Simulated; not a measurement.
# TiNaS2, r2SCAN: a self-consistent calculation at fixed positions

Program: an electronic-structure code (development build), plane waves with its own PAW datasets. The cell matches entry 1538532 of the Crystallography Open Database, at 1.037 times its volume per atom.

## Input

Lengths are in Å, energies in eV and positions fractional. Keys for the starting density, mixing and convergence are left out.

```yaml
crystal:
  lattice:
    - [1.755798, 3.041128, 0.0]
    - [-1.755798, 3.041128, 0.0]
    - [-1.755798, 1.013706, 6.944232]
  atoms:
    - { symbol: Ti, position: [0.0, 0.0, 0.0] }
    - { symbol: Na, position: [0.5, 0.0, 0.5] }
    - { symbol: S, position: [0.274, 0.452, 0.822] }
    - { symbol: S, position: [0.726, 0.548, 0.178] }
kpoints:
  mp_grid: { grid: [6, 6, 3], shift: [0.0, 0.5, 0.5] }
magnetization:
  spin_polarized: false
scf:
  occupations: { method: fermi_dirac }
  lower_state_search: "off"
hamiltonian:
  pseudopotentials: { kind: paw }
  xc: r2scan
basis:
  ecutwfc: 500
```

## Result

- Free energy: -5810.3403 eV per cell, -1452.5851 eV per atom (its zero depends on the PAW datasets)
- Energy extrapolated to zero smearing: -5810.2934 eV per cell
- Valence electrons: 33
- k-points at the start of the run: 33
- Spin: not polarised

Electrons near each atom are the smooth valence density's integral over a sphere (radii in Å: Ti 1.40, Na 1.40, S 1.32). The spheres may overlap, only waves up to 11 Å⁻¹ are summed, and the values aren't ionic charges.

| Atom | Electrons |
|---|---|
| Ti 1 | 11.28 |
| Na 2 | 8.20 |
| S 3 | 5.58 |
| S 4 | 5.58 |

Long-wave Fourier components of the smooth valence density, as its integral over the cell times exp(-iG·r), in electrons:

| h k l | d, Å | Re | Im |
|---|---|---|---|
| 0 0 1 | 6.944 | 6.99 | 0.00 |
| 0 0 2 | 3.472 | 10.8 | 0.00 |
| 0 1 1 | 3.009 | -0.18 | 0.00 |
| 1 0 0 | 3.009 | -0.17 | 0.00 |
| 1 1 0 | 3.009 | -0.17 | 0.00 |
| 0 1 0 | 2.919 | 8.79 | 0.00 |
| 1 0 -1 | 2.919 | 8.80 | 0.00 |
| 1 1 1 | 2.919 | 8.80 | 0.00 |
| 0 1 2 | 2.626 | 16.1 | 0.00 |
| 1 1 -1 | 2.626 | 16.1 | 0.00 |
| 1 0 1 | 2.626 | 16.1 | 0.00 |
| 1 0 -2 | 2.456 | -2.36 | 0.00 |
| 0 1 -1 | 2.456 | -2.37 | 0.00 |
| 1 1 2 | 2.456 | -2.36 | 0.00 |

This state isn't known to be the ground state.
